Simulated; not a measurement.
# Pd2Mg2, a composed functional: a self-consistent calculation at fixed positions

Program: an electronic-structure code (development build), plane waves with its own PAW datasets. The cell is strained, with displaced atoms. It was generated, and needn't be a real material.

## Input

Lengths are in Å, energies in eV and positions fractional. Keys for the starting density, mixing and convergence are left out.

```yaml
crystal:
  lattice:
    - [3.199942, -0.074811, -3.105919]
    - [-0.048528, 2.952308, 0.026283]
    - [3.137126, -0.022244, 3.043103]
  atoms:
    - { symbol: Pd, position: [0.983136, 0.434452, 0.521339], spin: 1.0 }
    - { symbol: Pd, position: [0.513078, 0.447816, 0.028836], spin: 1.0 }
    - { symbol: Mg, position: [0.028846, 0.030283, 0.993191], spin: 0.0 }
    - { symbol: Mg, position: [0.50121, 0.006645, 0.476671], spin: 0.0 }
kpoints:
  mp_grid: { grid: [2, 4, 3], shift: [0, 0, 0] }
magnetization:
  spin_polarized: true
scf:
  occupations: { method: fermi_dirac }
hamiltonian:
  pseudopotentials: { kind: paw }
  xc: { exchange: pbe, correlation: pbe, exx: { coeff: 0.117 } }
basis:
  ecutwfc: 420
```

## Result

The hybrid ran on the mesh above. Its free energy and density were then corrected to a 4×6×4 mesh, by adding the change that a PBE run showed between the two meshes.

- Free energy: -17797.6870 eV per cell, -4449.4217 eV per atom (its zero depends on the PAW datasets)
- Valence electrons: 56
- k-points at the start of the run: 14
- Spin: collinear, with every site's spin moment under 0.01 μB

Electrons near each atom are the smooth valence density's integral over a sphere (radii in Å: Pd 1.40, Mg 1.40). The spheres may overlap, only waves up to 11 Å⁻¹ are summed, and the values aren't ionic charges.

| Atom | Electrons |
|---|---|
| Pd 1 | 17.48 |
| Pd 2 | 17.50 |
| Mg 3 | 9.50 |
| Mg 4 | 9.53 |

Long-wave Fourier components of the smooth valence density, as its integral over the cell times exp(-iG·r), in electrons:

| h k l | d, Å | Re | Im |
|---|---|---|---|
| 1 0 0 | 4.455 | -0.17 | 1.32 |
| 0 0 1 | 4.368 | -0.03 | -1.54 |
| 1 0 1 | 3.167 | -9.48 | 3.54 |
| 1 0 -1 | 3.074 | -9.27 | -6.78 |
| 0 1 0 | 2.951 | -7.41 | -10.0 |
| 1 -1 0 | 2.500 | -0.35 | -1.11 |
| 0 1 -1 | 2.456 | -0.23 | 0.02 |
| 0 1 1 | 2.434 | -0.30 | -0.40 |
| 1 1 0 | 2.422 | 0.53 | -4.38 |
| 2 0 0 | 2.228 | 28.7 | -1.86 |
| 1 -1 1 | 2.194 | 26.6 | -6.86 |
| 0 0 2 | 2.184 | 27.7 | -2.92 |
| 1 -1 -1 | 2.147 | 28.0 | -4.13 |
| 1 1 1 | 2.126 | 27.1 | 2.19 |

This state isn't known to be the ground state.
